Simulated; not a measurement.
# Mn20Rb4, PBE: a self-consistent calculation at fixed positions

Program: an electronic-structure code (development build), plane waves with its own PAW datasets. The cell is a slab in vacuum. It was generated, and needn't be a real material.

## Input

Lengths are in Å, energies in eV and positions fractional. Keys for the starting density, mixing and convergence are left out.

```yaml
crystal:
  lattice:
    - [5.353274, 0.0, 0.0]
    - [0.03232, 4.333195, 0.0]
    - [0.0, 0.0, 33.88176799]
  atoms:
    - { symbol: Mn, position: [0.820011, 0.499011, 0.27244246] }
    - { symbol: Mn, position: [0.334584, 0.496691, 0.41025597] }
    - { symbol: Mn, position: [0.821965, 0.485122, 0.5446747] }
    - { symbol: Mn, position: [0.338659, 0.477267, 0.68109663] }
    - { symbol: Mn, position: [0.339156, 0.487837, 0.27277205] }
    - { symbol: Mn, position: [0.82673, 0.493982, 0.4082777] }
    - { symbol: Mn, position: [0.325463, 0.48864, 0.54736823] }
    - { symbol: Mn, position: [0.828366, 0.493972, 0.6815088] }
    - { symbol: Mn, position: [0.083751, 0.495402, 0.33967014] }
    - { symbol: Mn, position: [0.582168, 0.494499, 0.47839213] }
    - { symbol: Mn, position: [0.079246, 0.503489, 0.61354327] }
    - { symbol: Mn, position: [0.585048, 0.489085, 0.74895153] }
    - { symbol: Rb, position: [0.578704, 0.994153, 0.34230212] }
    - { symbol: Rb, position: [0.091395, 0.991267, 0.47471765] }
    - { symbol: Rb, position: [0.572231, 0.990777, 0.61231143] }
    - { symbol: Rb, position: [0.083143, 0.999432, 0.74912761] }
    - { symbol: Mn, position: [0.582221, 0.005838, 0.25087239] }
    - { symbol: Mn, position: [0.080889, 0.997238, 0.38871082] }
    - { symbol: Mn, position: [0.575488, 0.987438, 0.52280075] }
    - { symbol: Mn, position: [0.079528, 0.988544, 0.65719143] }
    - { symbol: Mn, position: [0.083529, 0.990448, 0.29650817] }
    - { symbol: Mn, position: [0.580787, 0.993461, 0.43366562] }
    - { symbol: Mn, position: [0.086365, 0.990514, 0.56860171] }
    - { symbol: Mn, position: [0.576413, 0.005718, 0.70334379] }
kpoints:
  mp_grid: { grid: [4, 4, 1], shift: [0.0, 0.0, 0.0] }
magnetization:
  spin_polarized: false
scf:
  occupations: { method: fermi_dirac }
  lower_state_search: "off"
hamiltonian:
  pseudopotentials: { kind: paw }
  xc: pbe
efield:
  axis: 3
  dipole_correction: true
basis:
  ecutwfc: 420
```

## Result

- Free energy: -91008.4157 eV per cell, -3792.0173 eV per atom (its zero depends on the PAW datasets)
- Energy extrapolated to zero smearing: -91007.3450 eV per cell
- Valence electrons: 336
- k-points at the start of the run: 10
- Spin: not polarised

Electrons near each atom are the smooth valence density's integral over a sphere (radii in Å: Mn 1.40, Rb 1.40). The spheres may overlap, only waves up to 11 Å⁻¹ are summed, and the values aren't ionic charges.

| Atom | Electrons |
|---|---|
| Mn 1 | 14.25 |
| Mn 2 | 14.36 |
| Mn 3 | 14.35 |
| Mn 4 | 14.37 |
| Mn 5 | 14.27 |
| Mn 6 | 14.35 |
| Mn 7 | 14.38 |
| Mn 8 | 14.36 |
| Mn 9 | 14.33 |
| Mn 10 | 14.39 |
| Mn 11 | 14.40 |
| Mn 12 | 14.14 |
| Rb 13 | 7.61 |
| Rb 14 | 7.62 |
| Rb 15 | 7.62 |
| Rb 16 | 7.54 |
| Mn 17 | 14.09 |
| Mn 18 | 14.30 |
| Mn 19 | 14.31 |
| Mn 20 | 14.30 |
| Mn 21 | 14.24 |
| Mn 22 | 14.32 |
| Mn 23 | 14.31 |
| Mn 24 | 14.33 |

Long-wave Fourier components of the smooth valence density, as its integral over the cell times exp(-iG·r), in electrons:

| h k l | d, Å | Re | Im |
|---|---|---|---|
| 0 0 1 | 33.882 | -196 | -3.91 |
| 0 0 2 | 16.941 | -26.8 | -2.39 |
| 0 0 3 | 11.294 | 62.4 | 6.46 |
| 0 0 4 | 8.470 | 28.1 | 4.86 |
| 0 0 5 | 6.776 | -35.6 | -11.6 |
| 0 0 6 | 5.647 | -37.0 | -15.8 |
| 1 0 0 | 5.353 | -3.90 | -0.06 |
| 1 0 1 | 5.287 | -5.90 | -2.22 |
| 1 0 -1 | 5.287 | -0.04 | 9.54 |
| 1 0 2 | 5.104 | -5.37 | -1.64 |
| 1 0 -2 | 5.104 | -1.07 | 2.99 |
| 0 0 7 | 4.840 | 53.1 | 57.3 |
| 1 0 3 | 4.837 | 53.6 | 0.62 |
| 1 0 -3 | 4.837 | 25.8 | -45.0 |

This state isn't known to be the ground state.
